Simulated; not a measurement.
# P2Sr2Ag2, PBE: a self-consistent calculation at fixed positions

Program: an electronic-structure code (development build), plane waves with its own PAW datasets. The cell is strained, with displaced atoms. It was generated, and needn't be a real material.

## Input

Lengths are in Å, energies in eV and positions fractional. Keys for the starting density, mixing and convergence are left out.

```yaml
crystal:
  lattice:
    - [4.355875, -0.011581, -0.007991]
    - [-2.187967, 3.779675, 0.021868]
    - [-0.014916, 0.038524, 8.141501]
  atoms:
    - { symbol: P, position: [0.279643, 0.692713, 0.253444] }
    - { symbol: P, position: [0.680129, 0.400959, 0.745929] }
    - { symbol: Sr, position: [0.987879, 0.016197, 0.999201] }
    - { symbol: Sr, position: [0.021151, 0.988848, 0.495832] }
    - { symbol: Ag, position: [0.315276, 0.69035, 0.752133] }
    - { symbol: Ag, position: [0.656901, 0.322213, 0.244981] }
kpoints:
  mp_grid: { grid: [5, 5, 3], shift: [0.5, 0.5, 0.0] }
magnetization:
  spin_polarized: false
scf:
  occupations: { method: fermi_dirac }
  lower_state_search: "off"
hamiltonian:
  pseudopotentials: { kind: paw }
  xc: pbe
basis:
  ecutwfc: 420
```

## Result

- Free energy: -23785.0232 eV per cell, -3964.1705 eV per atom (its zero depends on the PAW datasets)
- Energy extrapolated to zero smearing: -23785.0217 eV per cell
- Valence electrons: 68
- k-points at the start of the run: 38
- Spin: not polarised

Electrons near each atom are the smooth valence density's integral over a sphere (radii in Å: P 1.39, Sr 1.40, Ag 1.40). The spheres may overlap, only waves up to 11 Å⁻¹ are summed, and the values aren't ionic charges.

| Atom | Electrons |
|---|---|
| P 1 | 4.68 |
| P 2 | 4.62 |
| Sr 3 | 8.07 |
| Sr 4 | 8.10 |
| Ag 5 | 18.27 |
| Ag 6 | 18.30 |

Long-wave Fourier components of the smooth valence density, as the integral over the cell of the density times exp(-iG·r), in electrons:

| h k l | d, Å | Re | Im |
|---|---|---|---|
| 0 0 1 | 8.141 | 0.59 | -0.17 |
| 0 0 2 | 4.071 | -23.5 | -0.18 |
| 1 -1 0 | 3.781 | -8.97 | -3.70 |
| 0 1 0 | 3.774 | -3.21 | 1.28 |
| 1 0 0 | 3.764 | -3.81 | -1.77 |
| 1 -1 -1 | 3.440 | 17.8 | 3.10 |
| 0 1 1 | 3.436 | -21.8 | -1.38 |
| 1 -1 1 | 3.419 | -18.3 | 0.55 |
| 1 0 1 | 3.419 | 19.3 | 2.73 |
| 1 0 -1 | 3.414 | -19.8 | -0.12 |
| 0 1 -1 | 3.412 | 21.3 | -0.94 |
| 1 -1 -2 | 2.781 | 25.2 | 2.07 |
| 0 1 2 | 2.781 | 18.5 | -0.56 |
| 1 0 2 | 2.766 | 21.5 | 1.47 |

This state isn't known to be the ground state.
